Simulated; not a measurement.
# F6FeNb, a composed functional: a self-consistent calculation at fixed positions

Program: an electronic-structure code (development build), plane waves with its own PAW datasets. The cell matches entry 1000244 of the Crystallography Open Database, at 1.013 times its volume per atom.

## Input

Lengths are in Å, energies in eV and positions fractional. Keys for the starting density, mixing and convergence are left out.

```yaml
crystal:
  lattice:
    - [2.708422, 4.69112, 0.0]
    - [-2.708422, 4.69112, 0.0]
    - [0.0, -3.127413, 4.735023]
  atoms:
    - { symbol: F, position: [0.3557, 0.1713, 0.2649] }
    - { symbol: F, position: [0.7379, 0.3557, 0.2649] }
    - { symbol: F, position: [0.1713, 0.7379, 0.2649] }
    - { symbol: F, position: [0.6443, 0.8287, 0.7351] }
    - { symbol: F, position: [0.2621, 0.6443, 0.7351] }
    - { symbol: F, position: [0.8287, 0.2621, 0.7351] }
    - { symbol: Fe, position: [0.0, 0.0, 0.0] }
    - { symbol: Nb, position: [0.5, 0.5, 0.5] }
kpoints:
  mp_grid: { grid: [2, 2, 2], shift: [0, 0, 0] }
magnetization:
  spin_polarized: false
scf:
  occupations: { method: cold, width: 0.1756 }
hamiltonian:
  pseudopotentials: { kind: paw }
  xc:
    exchange: pbe
    correlation: pbe
    exx: { coeff: 0.204, omega: 0.162 }
basis:
  ecutwfc: 420
```

## Result

The hybrid ran on the mesh above. Its free energy and density were then corrected to a 4×4×4 mesh, by adding the change that a PBE run showed between the two meshes.

- Free energy: -13884.7815 eV per cell, -1735.5977 eV per atom (its zero depends on the PAW datasets)
- Valence electrons: 71
- k-points at the start of the run: 4
- Spin: not polarised

Electrons near each atom are the smooth valence density's integral over a sphere (radii in Å: F 0.96, Fe 1.40, Nb 1.40). The spheres may overlap, only waves up to 11 Å⁻¹ are summed, and the values aren't ionic charges.

| Atom | Electrons |
|---|---|
| F 1 | 6.78 |
| F 2 | 6.78 |
| F 3 | 6.78 |
| F 4 | 6.78 |
| F 5 | 6.78 |
| F 6 | 6.78 |
| Fe 7 | 15.22 |
| Nb 8 | 12.22 |

Long-wave Fourier components of the smooth valence density, as its integral over the cell times exp(-iG·r), in electrons:

| h k l | d, Å | Re | Im |
|---|---|---|---|
| 0 0 1 | 4.735 | 0.64 | 0.00 |
| 1 0 0 | 4.455 | 1.58 | 0.00 |
| 1 1 -1 | 4.455 | 1.58 | 0.00 |
| 0 1 0 | 4.455 | 1.58 | 0.00 |
| 1 0 -1 | 3.914 | 29.4 | 0.00 |
| 0 1 -1 | 3.914 | 29.4 | 0.00 |
| 1 1 0 | 3.914 | 29.4 | 0.00 |
| 0 1 1 | 2.831 | 10.4 | 0.00 |
| 1 0 1 | 2.831 | 10.4 | 0.00 |
| 1 1 -2 | 2.831 | 10.4 | 0.00 |
| 2 1 -1 | 2.708 | 3.67 | 0.00 |
| 1 2 -1 | 2.708 | 3.67 | 0.00 |
| 1 -1 0 | 2.708 | 3.67 | 0.00 |
| 0 1 -2 | 2.430 | 5.70 | 0.00 |

This state isn't known to be the ground state.
